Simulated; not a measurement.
# In4S8Mn2, a composed functional: a self-consistent calculation at fixed positions

Program: an electronic-structure code (development build), plane waves with its own PAW datasets. The cell is strained, with displaced atoms. It was generated, and needn't be a real material.

## Input

Lengths are in Å, energies in eV and positions fractional. Keys for the starting density, mixing and convergence are left out.

```yaml
crystal:
  lattice:
    - [-0.012725, 5.28795, 5.044845]
    - [5.412126, -0.108214, 5.140334]
    - [5.439329, 5.410642, -0.135417]
  atoms:
    - { symbol: In, position: [0.685033, 0.643117, 0.579695] }
    - { symbol: In, position: [0.119024, 0.655835, 0.639856] }
    - { symbol: In, position: [0.630791, 0.668072, 0.100375] }
    - { symbol: In, position: [0.594587, 0.161467, 0.636616] }
    - { symbol: S, position: [0.378741, 0.390278, 0.37733] }
    - { symbol: S, position: [0.366385, 0.868606, 0.869978] }
    - { symbol: S, position: [0.377495, 0.365391, 0.821981] }
    - { symbol: S, position: [0.849053, 0.401831, 0.903384] }
    - { symbol: S, position: [0.872089, 0.432061, 0.373044] }
    - { symbol: S, position: [0.863068, 0.848884, 0.874506] }
    - { symbol: S, position: [0.39179, 0.840944, 0.359142] }
    - { symbol: S, position: [0.82347, 0.904127, 0.418329] }
    - { symbol: Mn, position: [0.988634, 0.012307, 0.068956] }
    - { symbol: Mn, position: [0.279581, 0.263553, 0.209604] }
kpoints:
  mp_grid: { grid: [3, 3, 3], shift: [0.0, 0.5, 0.0] }
magnetization:
  spin_polarized: false
scf:
  occupations: { method: fermi_dirac }
  lower_state_search: "off"
hamiltonian:
  pseudopotentials: { kind: paw }
  xc: { exchange: pbe, correlation: pbe }
basis:
  ecutwfc: 420
```

## Result

- Free energy: -37402.9934 eV per cell, -2671.6424 eV per atom (its zero depends on the PAW datasets)
- Energy extrapolated to zero smearing: -37402.6624 eV per cell
- Valence electrons: 130
- k-points at the start of the run: 14
- Spin: not polarised

Electrons near each atom are the smooth valence density's integral over a sphere (radii in Å: In 1.40, S 1.32, Mn 1.40). The spheres may overlap, only waves up to 11 Å⁻¹ are summed, and the values aren't ionic charges.

| Atom | Electrons |
|---|---|
| In 1 | 11.80 |
| In 2 | 11.61 |
| In 3 | 11.81 |
| In 4 | 11.71 |
| S 5 | 5.29 |
| S 6 | 5.29 |
| S 7 | 5.61 |
| S 8 | 5.32 |
| S 9 | 5.41 |
| S 10 | 5.61 |
| S 11 | 5.43 |
| S 12 | 5.68 |
| Mn 13 | 14.23 |
| Mn 14 | 14.03 |

Long-wave Fourier components of the smooth valence density, as its integral over the cell times exp(-iG·r), in electrons:

| h k l | d, Å | Re | Im |
|---|---|---|---|
| 0 0 1 | 6.263 | -0.77 | -1.88 |
| 0 1 0 | 6.221 | -3.08 | 6.43 |
| 1 0 0 | 6.070 | -4.53 | 6.64 |
| 1 1 1 | 6.049 | -7.60 | -8.60 |
| 0 1 1 | 5.432 | 2.30 | -7.50 |
| 1 0 1 | 5.399 | 0.97 | -5.22 |
| 1 1 0 | 5.157 | -7.57 | 4.98 |
| 1 1 2 | 3.834 | 18.9 | -13.7 |
| 1 -1 0 | 3.825 | 23.8 | -5.43 |
| 0 1 -1 | 3.813 | 21.9 | 0.15 |
| 1 0 -1 | 3.754 | 19.2 | -2.08 |
| 1 2 1 | 3.726 | 20.4 | -10.7 |
| 2 1 1 | 3.650 | 23.4 | 1.31 |
| 1 0 2 | 3.289 | 13.5 | 20.0 |

This state isn't known to be the ground state.
